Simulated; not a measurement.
# CH3, LDA: a self-consistent calculation at fixed positions

Program: an electronic-structure code (development build), plane waves with its own PAW datasets. The system is an isolated atom, molecule or cluster in a periodic box.

## Input

Lengths are in Å, energies in eV and positions fractional. Keys for the starting density, mixing and convergence are left out.

```yaml
crystal:
  lattice:
    - [10.042835, 0.0, 0.0]
    - [0.0, 9.200402, 0.0]
    - [0.0, 0.0, 10.61717]
  atoms:
    - { symbol: C, position: [0.477798097, 0.528961862, 0.50417986], spin: 1.0 }
    - { symbol: H, position: [0.581453153, 0.493202198, 0.526334563], spin: 0.0 }
    - { symbol: H, position: [0.447575527, 0.471038138, 0.422333358], spin: 0.0 }
    - { symbol: H, position: [0.418546847, 0.502297453, 0.577666642], spin: 0.0 }
kpoints:
  mp_grid: { grid: [1, 1, 1], shift: [0.0, 0.0, 0.0] }
magnetization:
  spin_polarized: true
scf:
  occupations: { method: fermi_dirac }
hamiltonian:
  pseudopotentials: { kind: paw }
  xc: lda
basis:
  ecutwfc: 420
```

## Result

- Free energy: -287.3049 eV per cell, -71.8262 eV per atom (its zero depends on the PAW datasets)
- Energy extrapolated to zero smearing: -287.3049 eV per cell
- Valence electrons: 7
- k-points at the start of the run: 1
- Spin: collinear
- Total spin moment of the cell: about 1.0 μB

Electrons near each atom are the smooth valence density's integral over a sphere (radii in Å: C 1.06, H 0.66). The spheres may overlap, only waves up to 11 Å⁻¹ are summed, and the values aren't ionic charges. The spin moments are the program's own, from other spheres that don't overlap.

| Atom | Electrons | Spin moment, μB |
|---|---|---|
| C 1 | 4.26 | 0.15 |
| H 2 | 0.82 | 0.00 |
| H 3 | 0.89 | 0.00 |
| H 4 | 0.96 | 0.00 |

Long-wave Fourier components of the smooth valence density, as its integral over the cell times exp(-iG·r), in electrons:

| h k l | d, Å | Re | Im |
|---|---|---|---|
| 0 0 1 | 10.617 | -6.49 | 0.25 |
| 1 0 0 | 10.043 | -6.36 | -0.84 |
| 0 1 0 | 9.200 | -6.51 | 0.56 |
| 1 0 1 | 7.296 | 5.92 | 0.54 |
| 1 0 -1 | 7.296 | 5.90 | 0.93 |
| 0 1 1 | 6.953 | 5.96 | -0.78 |
| 0 1 -1 | 6.953 | 6.13 | -0.30 |
| 1 1 0 | 6.784 | 6.00 | 0.26 |
| 1 -1 0 | 6.784 | 5.86 | 1.30 |
| 1 1 1 | 5.717 | -5.51 | 0.04 |
| 1 1 -1 | 5.717 | -5.64 | -0.39 |
| 1 -1 1 | 5.717 | -5.53 | -1.03 |
| 1 -1 -1 | 5.717 | -5.35 | -1.35 |
| 0 0 2 | 5.309 | 5.18 | -0.44 |

This state isn't known to be the ground state.
